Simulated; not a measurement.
# V3Gd2Si2, PBE +U: a self-consistent calculation at fixed positions

Program: an electronic-structure code (development build), plane waves with its own PAW datasets. The cell is a known structure type with other elements put in, at an estimated volume. It was generated, and needn't be a real material.

## Input

Lengths are in Å, energies in eV and positions fractional. Keys for the starting density, mixing and convergence are left out.

```yaml
crystal:
  lattice:
    - [0.0, 4.05005291, 0.0]
    - [5.08334112, -2.02502646, 0.0]
    - [1.22601804, 0.0, -6.50845607]
  atoms:
    - { symbol: V, position: [0.3052, 0.6104, 0.8659] }
    - { symbol: V, position: [0.6948, 0.3896, 0.1341] }
    - { symbol: Gd, position: [0.61937, 0.23874, 0.67742] }
    - { symbol: Gd, position: [0.38063, 0.76126, 0.32258] }
    - { symbol: Si, position: [0.0936, 0.1872, 0.3617] }
    - { symbol: Si, position: [0.9064, 0.8128, 0.6383] }
    - { symbol: V, position: [0.0, 0.0, 0.0] }
kpoints:
  mp_grid: { grid: [5, 4, 3], shift: [0.5, 0.0, 0.5] }
magnetization:
  spin_polarized: true
scf:
  occupations: { method: cold, width: 0.0485 }
hamiltonian:
  pseudopotentials: { kind: paw }
  xc: pbe
  hubbard:
    projectors: atomic
    sites:
      - { species: Gd, l: f, u_eff: 2.33 }
      - { species: V, l: d, u_eff: 3.61 }
basis:
  ecutwfc: 420
```

## Result

- Free energy: -28665.8623 eV per cell, -4095.1232 eV per atom (its zero depends on the PAW datasets)
- Energy extrapolated to zero smearing: -28665.8625 eV per cell
- Valence electrons: 83
- k-points at the start of the run: 31
- Spin: collinear
- Total spin moment of the cell: about 10.4 μB

Electrons near each atom are the smooth valence density's integral over a sphere (radii in Å: V 1.40, Gd 1.40, Si 1.40). The spheres may overlap, only waves up to 11 Å⁻¹ are summed, and the values aren't ionic charges. The spin moments are the program's own, from other spheres that don't overlap.

| Atom | Electrons | Spin moment, μB |
|---|---|---|
| V 1 | 12.11 | -2.90 |
| V 2 | 12.11 | -2.90 |
| Gd 3 | 15.83 | 7.03 |
| Gd 4 | 15.83 | 7.03 |
| Si 5 | 3.58 | -0.01 |
| Si 6 | 3.58 | -0.01 |
| V 7 | 12.04 | 2.85 |

Long-wave Fourier components of the smooth valence density, as its integral over the cell times exp(-iG·r), in electrons:

| h k l | d, Å | Re | Im |
|---|---|---|---|
| 0 0 1 | 6.508 | 9.38 | 0.00 |
| 0 1 0 | 4.995 | -1.85 | 0.00 |
| 0 1 1 | 4.373 | 8.78 | 0.00 |
| 1 0 0 | 3.753 | -11.9 | 0.00 |
| 1 -1 0 | 3.753 | -11.9 | 0.00 |
| 0 1 -1 | 3.650 | -11.9 | 0.00 |
| 1 0 1 | 3.354 | 8.27 | 0.00 |
| 1 -1 -1 | 3.354 | 8.27 | 0.00 |
| 0 0 2 | 3.254 | -7.20 | 0.00 |
| 1 -1 1 | 3.158 | 12.5 | 0.00 |
| 1 0 -1 | 3.158 | 12.5 | 0.00 |
| 0 1 2 | 2.992 | -16.2 | 0.00 |
| 1 1 0 | 2.572 | 31.2 | 0.00 |
| 1 -2 0 | 2.572 | 31.2 | 0.00 |

This state isn't known to be the ground state.
